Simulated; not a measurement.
# H2, a composed functional: a self-consistent calculation at fixed positions

Program: an electronic-structure code (development build), plane waves with its own PAW datasets. The system is an isolated atom, molecule or cluster in a periodic box.

## Input

Lengths are in Å, energies in eV and positions fractional. Keys for the starting density, mixing and convergence are left out.

```yaml
crystal:
  lattice:
    - [10.249417, 0.0, 0.0]
    - [0.0, 11.908438, 0.0]
    - [0.0, 0.0, 8.926155]
  atoms:
    - { symbol: H, position: [0.322707, 0.459051, 0.369639] }
    - { symbol: H, position: [0.323682, 0.439433, 0.435221] }
kpoints:
  mp_grid: { grid: [1, 1, 1], shift: [0.0, 0.0, 0.0] }
magnetization:
  spin_polarized: false
scf:
  occupations: { method: fermi_dirac }
  lower_state_search: "off"
hamiltonian:
  pseudopotentials: { kind: paw }
  xc: { exchange: { b88: 0.5, rpw86: 0.5 }, correlation: pbe }
basis:
  ecutwfc: 420
```

## Result

- Free energy: -31.8024 eV per cell, -15.9012 eV per atom (its zero depends on the PAW datasets)
- Energy extrapolated to zero smearing: -31.8024 eV per cell
- Valence electrons: 2
- k-points at the start of the run: 1
- Spin: not polarised

Electrons near each atom are the smooth valence density's integral over a sphere (radii in Å: H 0.66). The spheres may overlap, only waves up to 11 Å⁻¹ are summed, and the values aren't ionic charges.

| Atom | Electrons |
|---|---|
| H 1 | 0.91 |
| H 2 | 0.91 |

Long-wave Fourier components of the smooth valence density, as its integral over the cell times exp(-iG·r), in electrons:

| h k l | d, Å | Re | Im |
|---|---|---|---|
| 0 1 0 | 11.908 | -1.85 | -0.61 |
| 1 0 0 | 10.249 | -0.85 | -1.73 |
| 0 0 1 | 8.926 | -1.54 | -1.08 |
| 1 1 0 | 7.768 | 0.26 | 1.86 |
| 1 -1 0 | 7.768 | 1.32 | 1.33 |
| 0 1 1 | 7.142 | 1.10 | 1.48 |
| 0 1 -1 | 7.142 | 1.74 | -0.53 |
| 1 0 1 | 6.731 | -0.28 | 1.79 |
| 1 0 -1 | 6.731 | 1.60 | 0.87 |
| 0 2 0 | 5.954 | 1.44 | 1.06 |
| 1 1 1 | 5.860 | 0.81 | -1.58 |
| 1 1 -1 | 5.860 | -1.20 | -1.28 |
| 1 -1 1 | 5.860 | -0.29 | -1.73 |
| 1 -1 -1 | 5.860 | -1.75 | -0.32 |

This state isn't known to be the ground state.
